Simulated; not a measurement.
# Se4GeVCu2, a composed functional: a self-consistent calculation at fixed positions

Program: an electronic-structure code (development build), plane waves with its own PAW datasets. The cell is a known structure type with other elements put in, at an estimated volume. It was generated, and needn't be a real material.

## Input

Lengths are in Å, energies in eV and positions fractional. Keys for the starting density, mixing and convergence are left out.

```yaml
crystal:
  lattice:
    - [0.0, 5.623685, 0.0]
    - [5.623685, 0.0, 0.0]
    - [2.811842, 2.811842, -5.402162]
  atoms:
    - { symbol: Se, position: [0.4, 0.4, 0.7358] }
    - { symbol: Se, position: [0.6, 0.1358, 0.2642] }
    - { symbol: Se, position: [0.8642, 0.8642, 0.7358] }
    - { symbol: Se, position: [0.1358, 0.6, 0.2642] }
    - { symbol: Ge, position: [0.5, 0.5, 0.0] }
    - { symbol: V, position: [0.0, 0.0, 0.0] }
    - { symbol: Cu, position: [0.75, 0.25, 0.5] }
    - { symbol: Cu, position: [0.25, 0.75, 0.5] }
kpoints:
  mp_grid: { grid: [4, 4, 4], shift: [0.0, 0.0, 0.5] }
magnetization:
  spin_polarized: false
scf:
  occupations: { method: methfessel_paxton, width: 0.022 }
  lower_state_search: "off"
hamiltonian:
  pseudopotentials: { kind: paw }
  xc: { exchange: r2scan, correlation: pbe }
basis:
  ecutwfc: 500
```

## Result

- Free energy: -42392.5433 eV per cell, -5299.0679 eV per atom (its zero depends on the PAW datasets)
- Energy extrapolated to zero smearing: -42392.5432 eV per cell
- Valence electrons: 129
- k-points at the start of the run: 11
- Spin: not polarised

Electrons near each atom are the smooth valence density's integral over a sphere (radii in Å: Se 1.40, Ge 1.40, V 1.40, Cu 1.40). The spheres may overlap, only waves up to 11 Å⁻¹ are summed, and the values aren't ionic charges.

| Atom | Electrons |
|---|---|
| Se 1 | 15.26 |
| Se 2 | 15.26 |
| Se 3 | 15.26 |
| Se 4 | 15.26 |
| Ge 5 | 13.18 |
| V 6 | 11.85 |
| Cu 7 | 18.68 |
| Cu 8 | 18.68 |

Long-wave Fourier components of the smooth valence density, as its integral over the cell times exp(-iG·r), in electrons:

| h k l | d, Å | Re | Im |
|---|---|---|---|
| 0 0 1 | 5.402 | -16.5 | 0.00 |
| 0 1 0 | 4.988 | -5.22 | 0.00 |
| 0 1 1 | 4.988 | -5.22 | 0.00 |
| 1 0 0 | 4.988 | -5.22 | 0.00 |
| 1 0 1 | 4.988 | -5.22 | 0.00 |
| 1 -1 0 | 3.977 | -11.0 | 0.00 |
| 1 1 1 | 3.977 | -11.0 | 0.00 |
| 1 1 2 | 3.203 | 48.5 | -44.7 |
| 1 -1 1 | 3.203 | 48.5 | 44.7 |
| 1 -1 -1 | 3.203 | 48.5 | -44.7 |
| 1 1 0 | 3.203 | 48.5 | 44.7 |
| 0 1 2 | 3.033 | 2.65 | 0.00 |
| 0 1 -1 | 3.033 | 2.65 | 0.00 |
| 1 0 2 | 3.033 | 2.65 | 0.00 |

This state isn't known to be the ground state.
